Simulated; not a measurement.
# AuF5Cu, PBE: a self-consistent calculation at fixed positions

Program: an electronic-structure code (development build), plane waves with its own PAW datasets. The cell is strained, with displaced atoms. It was generated, and needn't be a real material.

## Input

Lengths are in Å, energies in eV and positions fractional. Keys for the starting density, mixing and convergence are left out.

```yaml
crystal:
  lattice:
    - [5.392627, -0.050526, 0.155091]
    - [-0.014124, 4.912014, 0.126346]
    - [-0.442617, -1.009248, 3.37117]
  atoms:
    - { symbol: Au, position: [0.989485, 0.002801, 0.015863] }
    - { symbol: F, position: [0.142222, 0.269872, 0.786225] }
    - { symbol: F, position: [0.859796, 0.751452, 0.205292] }
    - { symbol: F, position: [0.508089, 0.506302, 0.502572] }
    - { symbol: F, position: [0.701403, 0.140871, 0.887964] }
    - { symbol: F, position: [0.304013, 0.888968, 0.133271] }
    - { symbol: Cu, position: [0.507248, 0.499497, 0.987495] }
kpoints:
  mp_grid: { grid: [4, 4, 5], shift: [0.5, 0.0, 0.0] }
magnetization:
  spin_polarized: false
scf:
  occupations: { method: fermi_dirac }
  lower_state_search: "off"
hamiltonian:
  pseudopotentials: { kind: paw }
  xc: pbe
basis:
  ecutwfc: 420
```

## Result

- Free energy: -23809.2447 eV per cell, -3401.3207 eV per atom (its zero depends on the PAW datasets)
- Energy extrapolated to zero smearing: -23809.2068 eV per cell
- Valence electrons: 73
- k-points at the start of the run: 40
- Spin: not polarised

Electrons near each atom are the smooth valence density's integral over a sphere (radii in Å: Au 1.40, F 0.96, Cu 1.40). The spheres may overlap, only waves up to 11 Å⁻¹ are summed, and the values aren't ionic charges.

| Atom | Electrons |
|---|---|
| Au 1 | 19.30 |
| F 2 | 6.72 |
| F 3 | 6.88 |
| F 4 | 6.81 |
| F 5 | 6.85 |
| F 6 | 6.77 |
| Cu 7 | 19.22 |

Long-wave Fourier components of the smooth valence density, as its integral over the cell times exp(-iG·r), in electrons:

| h k l | d, Å | Re | Im |
|---|---|---|---|
| 1 0 0 | 5.367 | -3.66 | 2.11 |
| 0 1 0 | 4.742 | 0.30 | -0.88 |
| 1 -1 0 | 3.622 | 32.6 | 0.01 |
| 1 1 0 | 3.489 | 29.7 | -0.47 |
| 0 0 1 | 3.408 | 32.9 | -0.41 |
| 0 1 -1 | 3.192 | -7.87 | 2.99 |
| 1 0 -1 | 3.018 | 0.79 | 3.92 |
| 1 1 -1 | 2.831 | 21.4 | 0.71 |
| 1 0 1 | 2.753 | 2.17 | -0.20 |
| 2 0 0 | 2.683 | 18.9 | -0.07 |
| 1 -1 1 | 2.663 | 4.53 | -0.13 |
| 0 1 1 | 2.477 | 19.6 | -4.33 |
| 2 -1 0 | 2.374 | -0.38 | 3.32 |
| 0 2 0 | 2.371 | 17.2 | 0.65 |

This state isn't known to be the ground state.
